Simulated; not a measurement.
# I6Si2, r2SCAN: a self-consistent calculation at fixed positions

Program: an electronic-structure code (development build), plane waves with its own PAW datasets. The cell is strained, with displaced atoms. It was generated, and needn't be a real material.

## Input

Lengths are in Å, energies in eV and positions fractional. Keys for the starting density, mixing and convergence are left out.

```yaml
crystal:
  lattice:
    - [6.972568, -0.021096, -0.131213]
    - [-3.504554, 5.944314, 0.085196]
    - [-3.628376, 2.011916, 7.238881]
  atoms:
    - { symbol: I, position: [0.412045, 0.249015, 0.254135] }
    - { symbol: I, position: [0.756307, 0.908704, 0.25751] }
    - { symbol: I, position: [0.096008, 0.575991, 0.25757] }
    - { symbol: I, position: [0.580361, 0.731547, 0.736769] }
    - { symbol: I, position: [0.246215, 0.096244, 0.750479] }
    - { symbol: I, position: [0.931675, 0.40316, 0.753877] }
    - { symbol: Si, position: [0.026524, 0.933897, 0.140549] }
    - { symbol: Si, position: [0.937362, 0.07211, 0.839783] }
kpoints:
  mp_grid: { grid: [3, 3, 3], shift: [0.0, 0.5, 0.5] }
magnetization:
  spin_polarized: false
scf:
  occupations: { method: fermi_dirac }
  lower_state_search: "off"
hamiltonian:
  pseudopotentials: { kind: paw }
  xc: r2scan
basis:
  ecutwfc: 500
```

## Result

- Free energy: -46447.9810 eV per cell, -5805.9976 eV per atom (its zero depends on the PAW datasets)
- Energy extrapolated to zero smearing: -46447.9810 eV per cell
- Valence electrons: 110
- k-points at the start of the run: 14
- Spin: not polarised

Electrons near each atom are the smooth valence density's integral over a sphere (radii in Å: I 1.40, Si 1.40). The spheres may overlap, only waves up to 11 Å⁻¹ are summed, and the values aren't ionic charges.

| Atom | Electrons |
|---|---|
| I 1 | 15.11 |
| I 2 | 15.15 |
| I 3 | 15.13 |
| I 4 | 15.11 |
| I 5 | 15.13 |
| I 6 | 15.36 |
| Si 7 | 3.67 |
| Si 8 | 4.09 |

Long-wave Fourier components of the smooth valence density, as its integral over the cell times exp(-iG·r), in electrons:

| h k l | d, Å | Re | Im |
|---|---|---|---|
| 0 0 1 | 7.163 | 1.00 | 0.16 |
| 1 -1 -1 | 5.856 | 5.76 | -2.16 |
| 1 0 0 | 5.730 | 6.06 | -2.26 |
| 0 1 0 | 5.710 | 2.70 | -2.17 |
| 1 0 -1 | 5.301 | 4.90 | -1.02 |
| 0 1 1 | 5.208 | 6.26 | -2.42 |
| 1 -1 0 | 5.176 | 7.80 | 4.26 |
| 1 -1 -2 | 4.083 | -3.26 | -1.31 |
| 0 1 -1 | 3.970 | -1.25 | -0.76 |
| 1 0 1 | 3.943 | 2.19 | 0.37 |
| 0 0 2 | 3.581 | -69.7 | 1.42 |
| 1 0 -2 | 3.542 | -1.61 | -0.36 |
| 0 1 2 | 3.491 | 3.82 | 1.66 |
| 2 -1 -1 | 3.484 | -29.7 | 2.65 |

This state isn't known to be the ground state.
